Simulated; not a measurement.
# LiCs2F6Sn, PBE with spin-orbit coupling: a self-consistent calculation at fixed positions

Program: an electronic-structure code (development build), plane waves with its own PAW datasets. The cell is a known structure type with other elements put in, at an estimated volume. It was generated, and needn't be a real material.

## Input

Lengths are in Å, energies in eV and positions fractional. Keys for the starting density, mixing and convergence are left out.

```yaml
crystal:
  lattice:
    - [3.192035, 5.528763, 0.0]
    - [-3.192035, 5.528763, 0.0]
    - [0.0, 0.0, 5.195931]
  atoms:
    - { symbol: Li, position: [0.0, 0.0, 0.5] }
    - { symbol: Cs, position: [0.3333, 0.3333, 0.2699] }
    - { symbol: Cs, position: [0.6666, 0.6667, 0.7301] }
    - { symbol: F, position: [0.1388, 0.1392, 0.7618] }
    - { symbol: F, position: [0.722, 0.1388, 0.7618] }
    - { symbol: F, position: [0.1392, 0.722, 0.7618] }
    - { symbol: F, position: [0.278, 0.8608, 0.2382] }
    - { symbol: F, position: [0.8608, 0.8612, 0.2382] }
    - { symbol: F, position: [0.8612, 0.278, 0.2382] }
    - { symbol: Sn, position: [0.0, 0.0, 0.0] }
kpoints:
  mp_grid: { grid: [3, 3, 4], shift: [0.0, 0.0, 0.0] }
magnetization:
  noncollinear: true
  spin_orbit: true
scf:
  occupations: { method: gaussian, width: 0.033 }
hamiltonian:
  pseudopotentials: { kind: paw_fr }
  xc: pbe
basis:
  ecutwfc: 420
```

## Result

- Free energy: -22438.8650 eV per cell, -2243.8865 eV per atom (its zero depends on the PAW datasets)
- Energy extrapolated to zero smearing: -22438.8626 eV per cell
- Valence electrons: 77
- k-points at the start of the run: 14
- Spin: spinor wavefunctions, with every site's spin moment under 0.01 μB

Electrons near each atom are the smooth valence density's integral over a sphere (radii in Å: Li 1.40, Cs 1.40, F 0.96, Sn 1.40). The spheres may overlap, only waves up to 11 Å⁻¹ are summed, and the values aren't ionic charges.

| Atom | Electrons |
|---|---|
| Li 1 | 3.50 |
| Cs 2 | 6.69 |
| Cs 3 | 6.69 |
| F 4 | 6.75 |
| F 5 | 6.75 |
| F 6 | 6.75 |
| F 7 | 6.75 |
| F 8 | 6.75 |
| F 9 | 6.75 |
| Sn 10 | 13.20 |

Long-wave Fourier components of the smooth valence density, as its integral over the cell times exp(-iG·r), in electrons:

| h k l | d, Å | Re | Im |
|---|---|---|---|
| 0 1 0 | 5.529 | 22.2 | 0.00 |
| 1 0 0 | 5.529 | 22.2 | 0.00 |
| 1 1 0 | 5.529 | 22.2 | 0.00 |
| 0 0 1 | 5.196 | 10.1 | 0.00 |
| 0 1 1 | 3.786 | 8.12 | 0.00 |
| 0 1 -1 | 3.786 | 9.81 | 0.00 |
| 1 0 1 | 3.786 | 8.12 | 0.00 |
| 1 0 -1 | 3.786 | 9.81 | 0.00 |
| 1 1 1 | 3.786 | 9.81 | 0.00 |
| 1 1 -1 | 3.786 | 8.12 | 0.00 |
| 1 -1 0 | 3.192 | 8.78 | 0.06 |
| 1 2 0 | 3.192 | 8.78 | 0.06 |
| 2 1 0 | 3.192 | 8.78 | -0.05 |
| 0 2 0 | 2.764 | -6.72 | 0.00 |

This state isn't known to be the ground state.
